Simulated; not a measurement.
# TbO2, PBE +U: a self-consistent calculation at fixed positions

Program: an electronic-structure code (development build), plane waves with its own PAW datasets. The cell is a known structure type with other elements put in, at an estimated volume. It was generated, and needn't be a real material.

## Input

Lengths are in Å, energies in eV and positions fractional. Keys for the starting density, mixing and convergence are left out.

```yaml
crystal:
  lattice:
    - [0.0, 2.60520111, 2.60520111]
    - [2.60520111, 0.0, 2.60520111]
    - [2.60520111, 2.60520111, 0.0]
  atoms:
    - { symbol: Tb, position: [0.0, 0.0, 0.0], spin: 7.0 }
    - { symbol: O, position: [0.25, 0.25, 0.25] }
    - { symbol: O, position: [0.75, 0.75, 0.75] }
kpoints:
  mp_grid: { grid: [6, 6, 6], shift: [0.0, 0.0, 0.0] }
magnetization:
  spin_polarized: true
scf:
  occupations: { method: fermi_dirac, width: 0.0398 }
hamiltonian:
  pseudopotentials: { kind: paw }
  xc: pbe
  hubbard:
    projectors: all-electron-ortho-atomic
    sites: [{ species: Tb, l: f, u_eff: 5.65 }]
basis:
  ecutwfc: 420
```

## Result

- Free energy: -11081.0053 eV per cell, -3693.6684 eV per atom (its zero depends on the PAW datasets)
- Energy extrapolated to zero smearing: -11081.0008 eV per cell
- Valence electrons: 31
- k-points at the start of the run: 16
- Spin: collinear
- Total spin moment of the cell: about 6.8 μB

Electrons near each atom are the smooth valence density's integral over a sphere (radii in Å: Tb 1.40, O 0.95). The spheres may overlap, only waves up to 11 Å⁻¹ are summed, and the values aren't ionic charges. The spin moments are the program's own, from other spheres that don't overlap.

| Atom | Electrons | Spin moment, μB |
|---|---|---|
| Tb 1 | 16.93 | 6.37 |
| O 2 | 5.74 | 0.15 |
| O 3 | 5.74 | 0.15 |

Eigenvalues of the Hubbard occupation matrices (spin up; spin down):

- Tb 1 4f: 1.00 1.00 1.00 1.00 1.00 1.00 1.00; 0.02 0.02 0.02 0.04 0.04 0.04 0.49

Long-wave Fourier components of the smooth valence density, as its integral over the cell times exp(-iG·r), in electrons:

| h k l | d, Å | Re | Im |
|---|---|---|---|
| 0 0 1 | 3.008 | 11.4 | 0.00 |
| 0 1 0 | 3.008 | 11.4 | 0.00 |
| 1 0 0 | 3.008 | 11.4 | 0.00 |
| 1 1 1 | 3.008 | 11.4 | 0.00 |
| 0 1 1 | 2.605 | 1.87 | 0.00 |
| 1 0 1 | 2.605 | 1.87 | 0.00 |
| 1 1 0 | 2.605 | 1.87 | 0.00 |
| 0 1 -1 | 1.842 | 12.0 | 0.00 |
| 1 0 -1 | 1.842 | 12.0 | 0.00 |
| 1 1 2 | 1.842 | 12.0 | 0.00 |
| 1 2 1 | 1.842 | 12.0 | 0.00 |
| 1 -1 0 | 1.842 | 12.0 | 0.00 |
| 2 1 1 | 1.842 | 12.0 | 0.00 |
| 0 1 2 | 1.571 | 4.93 | 0.00 |

This state isn't known to be the ground state. An open f shell has many self-consistent states, and a run often ends in a higher one.
